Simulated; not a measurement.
# Lu2O8Cr2, PBE +U: a self-consistent calculation at fixed positions

Program: an electronic-structure code (development build), plane waves with its own PAW datasets. The cell is strained, with displaced atoms. It was generated, and needn't be a real material.

## Input

Lengths are in Å, energies in eV and positions fractional. Keys for the starting density, mixing and convergence are left out.

```yaml
crystal:
  lattice:
    - [-3.472314, 3.561234, 3.035618]
    - [3.526736, -3.564019, 3.100482]
    - [3.47924, 3.570945, -3.038776]
  atoms:
    - { symbol: Lu, position: [0.990359, 0.998735, 0.9961] }
    - { symbol: Lu, position: [0.762958, 0.239033, 0.495374] }
    - { symbol: O, position: [0.524966, 0.325192, 0.190918] }
    - { symbol: O, position: [0.073339, 0.384868, 0.317049] }
    - { symbol: O, position: [0.149409, 0.335642, 0.809234] }
    - { symbol: O, position: [0.072142, 0.748517, 0.671904] }
    - { symbol: O, position: [0.235161, 0.912615, 0.322494] }
    - { symbol: O, position: [0.659618, 0.491628, 0.821574] }
    - { symbol: O, position: [0.600225, 0.931799, 0.674266] }
    - { symbol: O, position: [0.648881, 0.830738, 0.168524] }
    - { symbol: Cr, position: [0.485763, 0.494636, 0.99414] }
    - { symbol: Cr, position: [0.2609, 0.756655, 0.505647] }
kpoints:
  mp_grid: { grid: [4, 4, 4], shift: [0.5, 0.5, 0.5] }
magnetization:
  spin_polarized: true
scf:
  occupations: { method: fermi_dirac, width: 0.0274 }
hamiltonian:
  pseudopotentials: { kind: paw }
  xc: pbe
  hubbard: { projectors: atomic, sites: [{ species: Cr, l: d, u_eff: 5.07 }] }
basis:
  ecutwfc: 420
```

## Result

- Free energy: -40758.0892 eV per cell, -3396.5074 eV per atom (its zero depends on the PAW datasets)
- Energy extrapolated to zero smearing: -40758.0884 eV per cell
- Valence electrons: 126
- k-points at the start of the run: 32
- Spin: collinear
- Total spin moment of the cell: about 2.0 μB

Electrons near each atom are the smooth valence density's integral over a sphere (radii in Å: Lu 1.40, O 0.95, Cr 1.40). The spheres may overlap, only waves up to 11 Å⁻¹ are summed, and the values aren't ionic charges. The spin moments are the program's own, from other spheres that don't overlap.

| Atom | Electrons | Spin moment, μB |
|---|---|---|
| Lu 1 | 22.84 | 0.01 |
| Lu 2 | 22.97 | 0.01 |
| O 3 | 5.68 | -0.03 |
| O 4 | 5.75 | -0.02 |
| O 5 | 5.84 | -0.01 |
| O 6 | 5.79 | -0.01 |
| O 7 | 5.78 | -0.03 |
| O 8 | 5.81 | -0.01 |
| O 9 | 5.86 | -0.03 |
| O 10 | 5.86 | -0.01 |
| Cr 11 | 17.20 | 0.71 |
| Cr 12 | 16.99 | 0.79 |

Long-wave Fourier components of the smooth valence density, as its integral over the cell times exp(-iG·r), in electrons:

| h k l | d, Å | Re | Im |
|---|---|---|---|
| 0 0 1 | 5.003 | -0.71 | 0.60 |
| 1 -1 0 | 4.993 | -0.64 | 5.27 |
| 0 1 0 | 4.656 | 8.58 | -7.72 |
| 0 1 -1 | 4.653 | 6.23 | 7.92 |
| 1 0 0 | 4.649 | 7.83 | 7.94 |
| 1 0 -1 | 4.575 | 4.50 | -6.86 |
| 1 -1 1 | 3.566 | 64.1 | 0.27 |
| 1 -1 -1 | 3.503 | 64.6 | -2.39 |
| 1 1 -1 | 3.068 | 2.12 | 3.05 |
| 1 0 1 | 2.832 | 0.34 | 0.10 |
| 1 -2 1 | 2.830 | 4.60 | -0.89 |
| 0 1 1 | 2.817 | -1.66 | 1.18 |
| 0 1 -2 | 2.815 | 1.25 | 0.75 |
| 1 -2 0 | 2.815 | -4.21 | -0.26 |

This state isn't known to be the ground state.
